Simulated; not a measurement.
# K2PtSe2, PBE with spin-orbit coupling: a self-consistent calculation at fixed positions

Program: an electronic-structure code (development build), plane waves with its own PAW datasets. The cell is a known structure type with other elements put in, at an estimated volume. It was generated, and needn't be a real material.

## Input

Lengths are in Å, energies in eV and positions fractional. Keys for the starting density, mixing and convergence are left out.

```yaml
crystal:
  lattice:
    - [0.0, 0.0, 3.688817]
    - [4.813957, -3.63744, 1.844408]
    - [4.813957, 3.63744, -1.844408]
  atoms:
    - { symbol: K, position: [0.5, 0.692, 0.692] }
    - { symbol: K, position: [0.5, 0.308, 0.308] }
    - { symbol: Pt, position: [0.0, 0.0, 0.0] }
    - { symbol: Se, position: [0.716, 0.784, 0.216] }
    - { symbol: Se, position: [0.284, 0.216, 0.784] }
kpoints:
  mp_grid: { grid: [6, 3, 3], shift: [0.0, 0.5, 0.5] }
magnetization:
  noncollinear: true
  spin_orbit: true
scf:
  occupations: { method: cold, width: 0.0224 }
hamiltonian:
  pseudopotentials: { kind: paw_fr }
  xc: pbe
basis:
  ecutwfc: 420
```

## Result

- Free energy: -26576.0612 eV per cell, -5315.2122 eV per atom (its zero depends on the PAW datasets)
- Energy extrapolated to zero smearing: -26576.0612 eV per cell
- Valence electrons: 68
- k-points at the start of the run: 20
- Spin: spinor wavefunctions, with every site's spin moment under 0.01 μB

Electrons near each atom are the smooth valence density's integral over a sphere (radii in Å: K 1.40, Pt 1.40, Se 1.40). The spheres may overlap, only waves up to 11 Å⁻¹ are summed, and the values aren't ionic charges.

| Atom | Electrons |
|---|---|
| K 1 | 7.85 |
| K 2 | 7.85 |
| Pt 3 | 17.20 |
| Se 4 | 15.25 |
| Se 5 | 15.25 |

Long-wave Fourier components of the smooth valence density, as its integral over the cell times exp(-iG·r), in electrons:

| h k l | d, Å | Re | Im |
|---|---|---|---|
| 0 1 0 | 5.804 | 16.4 | 0.00 |
| 0 0 1 | 5.804 | 16.4 | 0.00 |
| 0 1 1 | 4.814 | 31.6 | 0.00 |
| 0 1 -1 | 3.637 | 2.10 | 0.00 |
| 1 0 -1 | 3.445 | -7.59 | 0.00 |
| 1 1 0 | 3.445 | -7.59 | 0.00 |
| 1 0 0 | 3.290 | -3.91 | 0.00 |
| 1 1 -1 | 3.290 | -3.91 | 0.00 |
| 0 2 1 | 2.936 | 23.8 | 0.00 |
| 0 1 2 | 2.936 | 23.8 | 0.00 |
| 0 2 0 | 2.902 | -16.2 | 0.00 |
| 0 0 2 | 2.902 | -16.2 | 0.00 |
| 1 0 -2 | 2.716 | 12.4 | 0.00 |
| 1 1 1 | 2.716 | 12.4 | 0.00 |

This state isn't known to be the ground state.
